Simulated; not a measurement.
# Ca4Si6Ag2, r2SCAN: a self-consistent calculation at fixed positions

Program: an electronic-structure code (development build), plane waves with its own PAW datasets. The cell is strained, with displaced atoms. It was generated, and needn't be a real material.

## Input

Lengths are in Å, energies in eV and positions fractional. Keys for the starting density, mixing and convergence are left out.

```yaml
crystal:
  lattice:
    - [-4.36389, 7.411932, -0.019513]
    - [4.307793, -0.044135, 4.456022]
    - [4.208644, 7.322232, 0.021892]
  atoms:
    - { symbol: Ca, position: [0.24819, 0.48805, 0.765846] }
    - { symbol: Ca, position: [0.756972, 0.49603, 0.243881] }
    - { symbol: Ca, position: [0.229271, 0.462814, 0.274084] }
    - { symbol: Ca, position: [0.747253, 0.499253, 0.758561] }
    - { symbol: Si, position: [0.829384, 0.004926, 0.324729] }
    - { symbol: Si, position: [0.173249, 0.021383, 0.66353] }
    - { symbol: Si, position: [0.707153, 0.034795, 0.128347] }
    - { symbol: Si, position: [0.325656, 0.013003, 0.836203] }
    - { symbol: Si, position: [0.173447, 0.007081, 0.172484] }
    - { symbol: Si, position: [0.831977, 0.992494, 0.838969] }
    - { symbol: Ag, position: [0.663821, 0.999717, 0.677331] }
    - { symbol: Ag, position: [0.345368, 0.997494, 0.330017] }
kpoints:
  mp_grid: { grid: [3, 4, 3], shift: [0.0, 0.5, 0.5] }
magnetization:
  spin_polarized: false
scf:
  occupations: { method: fermi_dirac }
  lower_state_search: "off"
hamiltonian:
  pseudopotentials: { kind: paw }
  xc: r2scan
basis:
  ecutwfc: 500
```

## Result

- Free energy: -26334.4318 eV per cell, -2194.5360 eV per atom (its zero depends on the PAW datasets)
- Energy extrapolated to zero smearing: -26334.3964 eV per cell
- Valence electrons: 102
- k-points at the start of the run: 18
- Spin: not polarised

Electrons near each atom are the smooth valence density's integral over a sphere (radii in Å: Ca 1.40, Si 1.40, Ag 1.40). The spheres may overlap, only waves up to 11 Å⁻¹ are summed, and the values aren't ionic charges.

| Atom | Electrons |
|---|---|
| Ca 1 | 8.37 |
| Ca 2 | 8.35 |
| Ca 3 | 8.34 |
| Ca 4 | 8.34 |
| Si 5 | 3.30 |
| Si 6 | 3.33 |
| Si 7 | 3.43 |
| Si 8 | 3.31 |
| Si 9 | 3.31 |
| Si 10 | 3.45 |
| Ag 11 | 18.23 |
| Ag 12 | 18.24 |

Long-wave Fourier components of the smooth valence density, as its integral over the cell times exp(-iG·r), in electrons:

| h k l | d, Å | Re | Im |
|---|---|---|---|
| 1 0 1 | 7.366 | -14.0 | 0.89 |
| 1 -1 0 | 5.740 | -14.0 | 0.70 |
| 1 0 0 | 5.694 | -13.4 | 0.72 |
| 0 1 1 | 5.680 | -13.8 | 0.08 |
| 0 0 1 | 5.632 | -11.6 | 0.59 |
| 0 1 0 | 4.435 | 15.9 | -3.25 |
| 1 -1 -1 | 4.285 | 26.3 | -1.58 |
| 2 -1 1 | 3.876 | 25.3 | -2.17 |
| 2 0 1 | 3.862 | 24.5 | -1.70 |
| 1 1 2 | 3.820 | 25.3 | -1.66 |
| 1 0 2 | 3.805 | 27.4 | -1.82 |
| 1 1 1 | 3.800 | -12.7 | 1.50 |
| 1 -1 1 | 3.799 | -12.8 | 0.77 |
| 2 -1 0 | 3.738 | 8.01 | 0.16 |

This state isn't known to be the ground state.
